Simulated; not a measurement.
# Pt10Ce2, PBE: a self-consistent calculation at fixed positions

Program: an electronic-structure code (development build), plane waves with its own PAW datasets. The cell matches entry 1523961 of the Crystallography Open Database, at 1.050 times its volume per atom.

## Input

Lengths are in Å, energies in eV and positions fractional. Keys for the starting density, mixing and convergence are left out.

```yaml
crystal:
  lattice:
    - [2.7260992, 4.72174609, 0.0]
    - [8.17829759, -4.72174609, 0.0]
    - [0.0, 0.0, 4.45017275]
  atoms:
    - { symbol: Pt, position: [0.25, 0.25, 0.5] }
    - { symbol: Pt, position: [0.75, 0.75, 0.5] }
    - { symbol: Pt, position: [0.0, 0.5, 0.5] }
    - { symbol: Pt, position: [0.5, 0.0, 0.5] }
    - { symbol: Pt, position: [0.25, 0.75, 0.5] }
    - { symbol: Pt, position: [0.75, 0.25, 0.5] }
    - { symbol: Ce, position: [0.0, 0.0, 0.0], spin: 1.0 }
    - { symbol: Ce, position: [0.5, 0.5, 0.0], spin: 1.0 }
    - { symbol: Pt, position: [0.0, 0.3333, 0.0] }
    - { symbol: Pt, position: [0.5, 0.8333, 0.0] }
    - { symbol: Pt, position: [0.49995, 0.16665, 0.0] }
    - { symbol: Pt, position: [0.99995, 0.66665, 0.0] }
kpoints:
  mp_grid: { grid: [4, 2, 4], shift: [0.0, 0.5, 0.0] }
magnetization:
  spin_polarized: true
scf:
  occupations: { method: cold, width: 0.1167 }
hamiltonian:
  pseudopotentials: { kind: paw }
  xc: pbe
basis:
  ecutwfc: 420
```

## Result

- Free energy: -138389.7790 eV per cell, -11532.4816 eV per atom (its zero depends on the PAW datasets)
- Energy extrapolated to zero smearing: -138389.7674 eV per cell
- Valence electrons: 204
- k-points at the start of the run: 12
- Spin: collinear

Electrons near each atom are the smooth valence density's integral over a sphere (radii in Å: Pt 1.40, Ce 1.40). The spheres may overlap, only waves up to 11 Å⁻¹ are summed, and the values aren't ionic charges. The spin moments are the program's own, from other spheres that don't overlap.

| Atom | Electrons | Spin moment, μB |
|---|---|---|
| Pt 1 | 17.05 | -0.01 |
| Pt 2 | 17.05 | -0.01 |
| Pt 3 | 17.05 | -0.02 |
| Pt 4 | 17.05 | -0.02 |
| Pt 5 | 17.05 | -0.01 |
| Pt 6 | 17.05 | -0.01 |
| Ce 7 | 9.20 | 0.58 |
| Ce 8 | 9.20 | 0.58 |
| Pt 9 | 17.03 | -0.04 |
| Pt 10 | 17.03 | -0.04 |
| Pt 11 | 17.03 | -0.04 |
| Pt 12 | 17.03 | -0.04 |

Long-wave Fourier components of the smooth valence density, as its integral over the cell times exp(-iG·r), in electrons:

| h k l | d, Å | Re | Im |
|---|---|---|---|
| 1 -1 0 | 4.722 | -42.5 | 0.00 |
| 1 1 0 | 4.722 | -42.5 | -0.01 |
| 0 2 0 | 4.722 | -42.5 | -0.01 |
| 0 0 1 | 4.450 | -13.2 | 0.00 |
| 1 -1 1 | 3.239 | 10.2 | 0.00 |
| 1 -1 -1 | 3.239 | 10.2 | 0.00 |
| 1 1 1 | 3.239 | 10.2 | -0.01 |
| 1 1 -1 | 3.239 | 10.2 | -0.01 |
| 0 2 1 | 3.239 | 10.2 | -0.01 |
| 0 2 -1 | 3.239 | 10.2 | -0.01 |
| 2 0 0 | 2.726 | 26.8 | 0.01 |
| 1 -3 0 | 2.726 | 26.8 | -0.01 |
| 1 3 0 | 2.726 | 26.8 | 0.02 |
| 2 -2 0 | 2.361 | 38.1 | 0.00 |

This state isn't known to be the ground state. An open f shell has many self-consistent states, and a run often ends in a higher one.
